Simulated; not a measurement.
# IrF2H2Li5O5Sb, a composed functional: a self-consistent calculation at fixed positions

Program: an electronic-structure code (development build), plane waves with its own PAW datasets. The cell is a stack of two films. It was generated, and needn't be a real material.

## Input

Lengths are in Å, energies in eV and positions fractional. Keys for the starting density, mixing and convergence are left out.

```yaml
crystal:
  lattice:
    - [5.837308, -0.035309, 0.006901]
    - [-0.027162, 4.486218, 0.005779]
    - [0.007827, 0.00852, 6.612728]
  atoms:
    - { symbol: Ir, position: [0.291658, 0.536753, 0.14477] }
    - { symbol: F, position: [0.956686, 0.740821, 0.143347] }
    - { symbol: F, position: [0.62376, 0.318755, 0.148688] }
    - { symbol: H, position: [0.963446, 0.988627, 0.143018] }
    - { symbol: H, position: [0.625445, 0.062323, 0.141371] }
    - { symbol: Li, position: [0.589925, 0.0311, 0.631894] }
    - { symbol: Li, position: [0.823544, 0.533653, 0.503752] }
    - { symbol: O, position: [0.817163, 0.007177, 0.428637] }
    - { symbol: O, position: [0.602153, 0.507905, 0.697018] }
    - { symbol: Sb, position: [0.84352, 0.512775, 0.872589] }
    - { symbol: O, position: [0.331794, 0.012125, 0.445374] }
    - { symbol: O, position: [0.074403, 0.513018, 0.684408] }
    - { symbol: Li, position: [0.344938, 0.525775, 0.877794] }
    - { symbol: Li, position: [0.074167, 0.019788, 0.605327] }
    - { symbol: Li, position: [0.342468, 0.531292, 0.519824] }
    - { symbol: O, position: [0.836814, 0.006784, 0.884248] }
kpoints:
  mp_grid: { grid: [3, 4, 3], shift: [0.0, 0.0, 0.5] }
magnetization:
  spin_polarized: false
scf:
  occupations: { method: fermi_dirac }
  lower_state_search: "off"
hamiltonian:
  pseudopotentials: { kind: paw }
  xc: { exchange: r2scan, correlation: pbe }
basis:
  ecutwfc: 500
```

## Result

- Free energy: -23957.3956 eV per cell, -1497.3372 eV per atom (its zero depends on the PAW datasets)
- Energy extrapolated to zero smearing: -23957.2846 eV per cell
- Valence electrons: 93
- k-points at the start of the run: 19
- Spin: not polarised

Electrons near each atom are the smooth valence density's integral over a sphere (radii in Å: Ir 1.40, F 0.96, H 0.66, Li 1.40, O 0.95, Sb 1.40). The spheres may overlap, only waves up to 11 Å⁻¹ are summed, and the values aren't ionic charges.

| Atom | Electrons |
|---|---|
| Ir 1 | 15.86 |
| F 2 | 6.82 |
| F 3 | 6.76 |
| H 4 | 0.64 |
| H 5 | 0.57 |
| Li 6 | 3.45 |
| Li 7 | 3.71 |
| O 8 | 5.54 |
| O 9 | 5.88 |
| Sb 10 | 13.80 |
| O 11 | 5.49 |
| O 12 | 5.86 |
| Li 13 | 5.34 |
| Li 14 | 3.58 |
| Li 15 | 3.44 |
| O 16 | 5.65 |

Long-wave Fourier components of the smooth valence density, as its integral over the cell times exp(-iG·r), in electrons:

| h k l | d, Å | Re | Im |
|---|---|---|---|
| 0 0 1 | 6.613 | 9.58 | 1.29 |
| 1 0 0 | 5.837 | 6.47 | 7.47 |
| 0 1 0 | 4.486 | -22.4 | 4.65 |
| 1 0 1 | 4.381 | -9.02 | 11.1 |
| 1 0 -1 | 4.371 | 17.8 | -2.43 |
| 0 1 1 | 3.717 | -16.5 | -3.13 |
| 0 1 -1 | 3.708 | -18.8 | 8.45 |
| 1 -1 0 | 3.578 | -2.39 | -2.17 |
| 1 1 0 | 3.536 | 6.85 | 16.1 |
| 0 0 2 | 3.306 | -1.28 | -10.3 |
| 1 -1 -1 | 3.148 | -3.49 | 0.77 |
| 1 -1 1 | 3.146 | 2.17 | -1.82 |
| 1 1 1 | 3.123 | 20.1 | 0.97 |
| 1 1 -1 | 3.114 | -10.7 | 17.5 |

This state isn't known to be the ground state.
